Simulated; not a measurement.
# MgN3Be2Ce, r2SCAN: a self-consistent calculation at fixed positions

Program: an electronic-structure code (development build), plane waves with its own PAW datasets. The cell is a stack of two films. It was generated, and needn't be a real material.

## Input

Lengths are in Å, energies in eV and positions fractional. Keys for the starting density, mixing and convergence are left out.

```yaml
crystal:
  lattice:
    - [3.111009, 0.015122, -0.063478]
    - [1.542407, -2.769331, -0.00664]
    - [-0.162713, -0.074288, 8.062158]
  atoms:
    - { symbol: Mg, position: [0.160164, 0.591334, 0.35374] }
    - { symbol: "N", position: [0.484217, 0.918829, 0.479626] }
    - { symbol: "N", position: [0.837131, 0.270674, 0.199191] }
    - { symbol: Be, position: [0.483156, 0.908931, 0.145164] }
    - { symbol: Be, position: [0.794802, 0.270737, 0.033916] }
    - { symbol: Ce, position: [0.969946, 0.9995, 0.66785] }
    - { symbol: "N", position: [0.612779, 0.712272, 0.870295] }
kpoints:
  mp_grid: { grid: [7, 6, 3], shift: [0.0, 0.0, 0.5] }
magnetization:
  spin_polarized: true
scf:
  occupations: { method: gaussian, width: 0.0592 }
hamiltonian:
  pseudopotentials: { kind: paw }
  xc: r2scan
basis:
  ecutwfc: 500
```

## Result

- Free energy: -9859.8254 eV per cell, -1408.5465 eV per atom (its zero depends on the PAW datasets)
- Energy extrapolated to zero smearing: -9859.8242 eV per cell
- Valence electrons: 41
- k-points at the start of the run: 64
- Spin: collinear
- Total spin moment of the cell: about 0.9 μB

Electrons near each atom are the smooth valence density's integral over a sphere (radii in Å: Mg 1.40, N 1.02, Be 1.31, Ce 1.40). The spheres may overlap, only waves up to 11 Å⁻¹ are summed, and the values aren't ionic charges. The spin moments are the program's own, from other spheres that don't overlap.

| Atom | Electrons | Spin moment, μB |
|---|---|---|
| Mg 1 | 9.92 | 0.00 |
| N 2 | 5.12 | 0.00 |
| N 3 | 5.29 | 0.01 |
| Be 4 | 2.69 | 0.02 |
| Be 5 | 4.07 | 0.00 |
| Ce 6 | 9.87 | 0.55 |
| N 7 | 4.82 | -0.04 |

Long-wave Fourier components of the smooth valence density, as its integral over the cell times exp(-iG·r), in electrons:

| h k l | d, Å | Re | Im |
|---|---|---|---|
| 0 0 1 | 8.056 | -8.12 | -1.70 |
| 0 0 2 | 4.028 | -4.37 | 3.38 |
| 0 1 0 | 2.776 | 0.23 | 4.98 |
| 1 0 0 | 2.723 | 3.18 | -0.09 |
| 1 1 0 | 2.702 | 2.29 | 0.33 |
| 0 0 3 | 2.685 | 1.95 | -0.42 |
| 0 1 1 | 2.640 | -3.70 | 3.93 |
| 1 0 -1 | 2.615 | 1.93 | 8.44 |
| 0 1 -1 | 2.611 | 0.36 | -9.73 |
| 1 1 -1 | 2.583 | -3.54 | -5.35 |
| 1 0 1 | 2.546 | -5.69 | 3.30 |
| 1 1 1 | 2.542 | 5.16 | -5.35 |
| 0 1 2 | 2.305 | -5.23 | -5.03 |
| 1 0 -2 | 2.304 | -11.1 | 1.34 |

This state isn't known to be the ground state. An open f shell has many self-consistent states, and a run often ends in a higher one.
